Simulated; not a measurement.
# B3LiCa4N6, r2SCAN: a self-consistent calculation at fixed positions

Program: an electronic-structure code (development build), plane waves with its own PAW datasets. The cell matches entry 8103446 of the Crystallography Open Database, at 1.045 times its volume per atom.

## Input

Lengths are in Å, energies in eV and positions fractional. Keys for the starting density, mixing and convergence are left out.

```yaml
crystal:
  lattice:
    - [-3.61009, 3.61009, 3.61009]
    - [3.61009, -3.61009, 3.61009]
    - [3.61009, 3.61009, -3.61009]
  atoms:
    - { symbol: B, position: [0.0, 0.5, 0.5] }
    - { symbol: B, position: [0.5, 0.0, 0.5] }
    - { symbol: B, position: [0.5, 0.5, 0.0] }
    - { symbol: Li, position: [0.0, 0.0, 0.0] }
    - { symbol: Ca, position: [0.5, 0.5, 0.5] }
    - { symbol: Ca, position: [0.5, 0.0, 0.0] }
    - { symbol: Ca, position: [0.0, 0.0, 0.5] }
    - { symbol: Ca, position: [0.0, 0.5, 0.0] }
    - { symbol: "N", position: [0.0, 0.313, 0.313] }
    - { symbol: "N", position: [0.313, 0.0, 0.313] }
    - { symbol: "N", position: [0.0, 0.687, 0.687] }
    - { symbol: "N", position: [0.687, 0.0, 0.687] }
    - { symbol: "N", position: [0.313, 0.313, 0.0] }
    - { symbol: "N", position: [0.687, 0.687, 0.0] }
kpoints:
  mp_grid: { grid: [4, 4, 4], shift: [0.5, 0.5, 0.5] }
magnetization:
  spin_polarized: false
scf:
  occupations: { method: fermi_dirac }
  lower_state_search: "off"
hamiltonian:
  pseudopotentials: { kind: paw }
  xc: r2scan
basis:
  ecutwfc: 500
```

## Result

- Free energy: -10289.0050 eV per cell, -734.9289 eV per atom (its zero depends on the PAW datasets)
- Energy extrapolated to zero smearing: -10289.0050 eV per cell
- Valence electrons: 82
- k-points at the start of the run: 6
- Spin: not polarised

Electrons near each atom are the smooth valence density's integral over a sphere (radii in Å: B 1.15, Li 1.40, Ca 1.40, N 1.02). The spheres may overlap, only waves up to 11 Å⁻¹ are summed, and the values aren't ionic charges.

| Atom | Electrons |
|---|---|
| B 1 | 4.37 |
| B 2 | 4.37 |
| B 3 | 4.37 |
| Li 4 | 3.00 |
| Ca 5 | 8.44 |
| Ca 6 | 8.44 |
| Ca 7 | 8.44 |
| Ca 8 | 8.44 |
| N 9 | 5.10 |
| N 10 | 5.10 |
| N 11 | 5.10 |
| N 12 | 5.10 |
| N 13 | 5.10 |
| N 14 | 5.10 |

Long-wave Fourier components of the smooth valence density, as its integral over the cell times exp(-iG·r), in electrons:

| h k l | d, Å | Re | Im |
|---|---|---|---|
| 0 0 1 | 5.105 | 2.42 | 0.00 |
| 0 1 0 | 5.105 | 2.42 | 0.00 |
| 0 1 -1 | 5.105 | 2.42 | 0.00 |
| 1 0 0 | 5.105 | 2.42 | 0.00 |
| 1 0 -1 | 5.105 | 2.42 | 0.00 |
| 1 -1 0 | 5.105 | 2.42 | 0.00 |
| 1 1 -1 | 3.610 | -8.42 | 0.00 |
| 1 -1 1 | 3.610 | -8.42 | 0.00 |
| 1 -1 -1 | 3.610 | -8.42 | 0.00 |
| 0 1 1 | 2.948 | -9.79 | 0.00 |
| 0 1 -2 | 2.948 | -9.79 | 0.00 |
| 0 2 -1 | 2.948 | -9.79 | 0.00 |
| 1 0 1 | 2.948 | -9.79 | 0.00 |
| 1 0 -2 | 2.948 | -9.79 | 0.00 |

This state isn't known to be the ground state.
